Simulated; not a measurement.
# PbLiW2Al2B2, revPBE: a self-consistent calculation at fixed positions

Program: an electronic-structure code (development build), plane waves with its own PAW datasets. The cell is a stack of two films. It was generated, and needn't be a real material.

## Input

Lengths are in Å, energies in eV and positions fractional. Keys for the starting density, mixing and convergence are left out.

```yaml
crystal:
  lattice:
    - [3.296253, 0.027652, 0.008986]
    - [0.043416, 3.327897, -0.020363]
    - [0.028805, -0.064446, 10.459704]
  atoms:
    - { symbol: Pb, position: [0.145219, 0.533619, 0.276207] }
    - { symbol: Li, position: [0.651403, 0.041046, 0.102014] }
    - { symbol: W, position: [0.258141, 0.342118, 0.902608] }
    - { symbol: W, position: [0.74701, 0.377702, 0.698398] }
    - { symbol: Al, position: [0.775201, 0.359983, 0.45475] }
    - { symbol: Al, position: [0.24662, 0.869956, 0.5729] }
    - { symbol: B, position: [0.758785, 0.85587, 0.844648] }
    - { symbol: B, position: [0.247892, 0.854969, 0.765156] }
kpoints:
  mp_grid: { grid: [6, 5, 2], shift: [0.5, 0.5, 0.5] }
magnetization:
  spin_polarized: false
scf:
  occupations: { method: fermi_dirac, width: 0.0108 }
  lower_state_search: "off"
hamiltonian:
  pseudopotentials: { kind: paw }
  xc: revpbe
basis:
  ecutwfc: 420
```

## Result

- Free energy: -34300.0416 eV per cell, -4287.5052 eV per atom (its zero depends on the PAW datasets)
- Energy extrapolated to zero smearing: -34300.0412 eV per cell
- Valence electrons: 57
- k-points at the start of the run: 30
- Spin: not polarised

Electrons near each atom are the smooth valence density's integral over a sphere (radii in Å: Pb 1.40, Li 1.40, W 1.40, Al 1.40, B 1.15). The spheres may overlap, only waves up to 11 Å⁻¹ are summed, and the values aren't ionic charges.

| Atom | Electrons |
|---|---|
| Pb 1 | 12.29 |
| Li 2 | 2.76 |
| W 3 | 12.65 |
| W 4 | 12.93 |
| Al 5 | 2.63 |
| Al 6 | 2.77 |
| B 7 | 3.26 |
| B 8 | 3.50 |

Long-wave Fourier components of the smooth valence density, as its integral over the cell times exp(-iG·r), in electrons:

| h k l | d, Å | Re | Im |
|---|---|---|---|
| 0 0 1 | 10.459 | 3.66 | 11.0 |
| 0 0 2 | 5.229 | -15.4 | 7.09 |
| 0 0 3 | 3.486 | 5.33 | 8.11 |
| 0 1 0 | 3.327 | -14.6 | -8.81 |
| 1 0 0 | 3.296 | 3.60 | -4.88 |
| 0 1 -1 | 3.182 | -6.04 | -4.17 |
| 0 1 1 | 3.159 | 9.47 | -2.67 |
| 1 0 1 | 3.148 | -9.47 | -10.2 |
| 1 0 -1 | 3.138 | 5.37 | -1.39 |
| 0 1 -2 | 2.823 | 7.68 | 2.78 |
| 1 0 2 | 2.795 | 7.86 | 1.15 |
| 0 1 2 | 2.792 | 9.37 | -4.89 |
| 1 0 -2 | 2.781 | -16.4 | -3.25 |
| 0 0 4 | 2.615 | 0.69 | 3.56 |

This state isn't known to be the ground state.
